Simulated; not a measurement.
# SeF4, PBE: a self-consistent calculation at fixed positions

Program: an electronic-structure code (development build), plane waves with its own PAW datasets. The system is an isolated atom, molecule or cluster in a periodic box.

## Input

Lengths are in Å, energies in eV and positions fractional. Keys for the starting density, mixing and convergence are left out.

```yaml
crystal:
  lattice:
    - [10.157696, 0.0, 0.0]
    - [0.0, 9.960776, 0.0]
    - [0.0, 0.0, 10.340941]
  atoms:
    - { symbol: Se, position: [0.472201973, 0.454842122, 0.533103895] }
    - { symbol: F, position: [0.363109914, 0.370288434, 0.643324533] }
    - { symbol: F, position: [0.462290334, 0.629711566, 0.564085815] }
    - { symbol: F, position: [0.413484323, 0.437033827, 0.356675467] }
    - { symbol: F, position: [0.636890086, 0.402626756, 0.53433814] }
kpoints:
  mp_grid: { grid: [1, 1, 1], shift: [0.0, 0.0, 0.0] }
magnetization:
  spin_polarized: false
scf:
  occupations: { method: fermi_dirac, width: 0.0643 }
  lower_state_search: "off"
hamiltonian:
  pseudopotentials: { kind: paw }
  xc: pbe
basis:
  ecutwfc: 420
```

## Result

- Free energy: -8698.4152 eV per cell, -1739.6830 eV per atom (its zero depends on the PAW datasets)
- Energy extrapolated to zero smearing: -8698.4152 eV per cell
- Valence electrons: 44
- k-points at the start of the run: 1
- Spin: not polarised

Electrons near each atom are the smooth valence density's integral over a sphere (radii in Å: Se 1.40, F 0.96). The spheres may overlap, only waves up to 11 Å⁻¹ are summed, and the values aren't ionic charges.

| Atom | Electrons |
|---|---|
| Se 1 | 16.08 |
| F 2 | 6.67 |
| F 3 | 6.68 |
| F 4 | 6.61 |
| F 5 | 6.70 |

Long-wave Fourier components of the smooth valence density, as its integral over the cell times exp(-iG·r), in electrons:

| h k l | d, Å | Re | Im |
|---|---|---|---|
| 0 0 1 | 10.341 | -36.3 | 7.21 |
| 1 0 0 | 10.158 | -36.3 | -7.87 |
| 0 1 0 | 9.961 | -35.8 | -10.8 |
| 1 0 1 | 7.247 | 31.7 | -1.02 |
| 1 0 -1 | 7.247 | 29.1 | 9.53 |
| 0 1 1 | 7.174 | 31.3 | 3.35 |
| 0 1 -1 | 7.174 | 28.3 | 12.3 |
| 1 1 0 | 7.112 | 28.2 | 13.2 |
| 1 -1 0 | 7.112 | 31.6 | -1.06 |
| 1 1 1 | 5.860 | -25.7 | -6.00 |
| 1 1 -1 | 5.860 | -24.9 | -10.8 |
| 1 -1 1 | 5.860 | -25.1 | 6.01 |
| 1 -1 -1 | 5.860 | -25.1 | -2.44 |
| 0 0 2 | 5.170 | 19.4 | -12.7 |

This state isn't known to be the ground state.
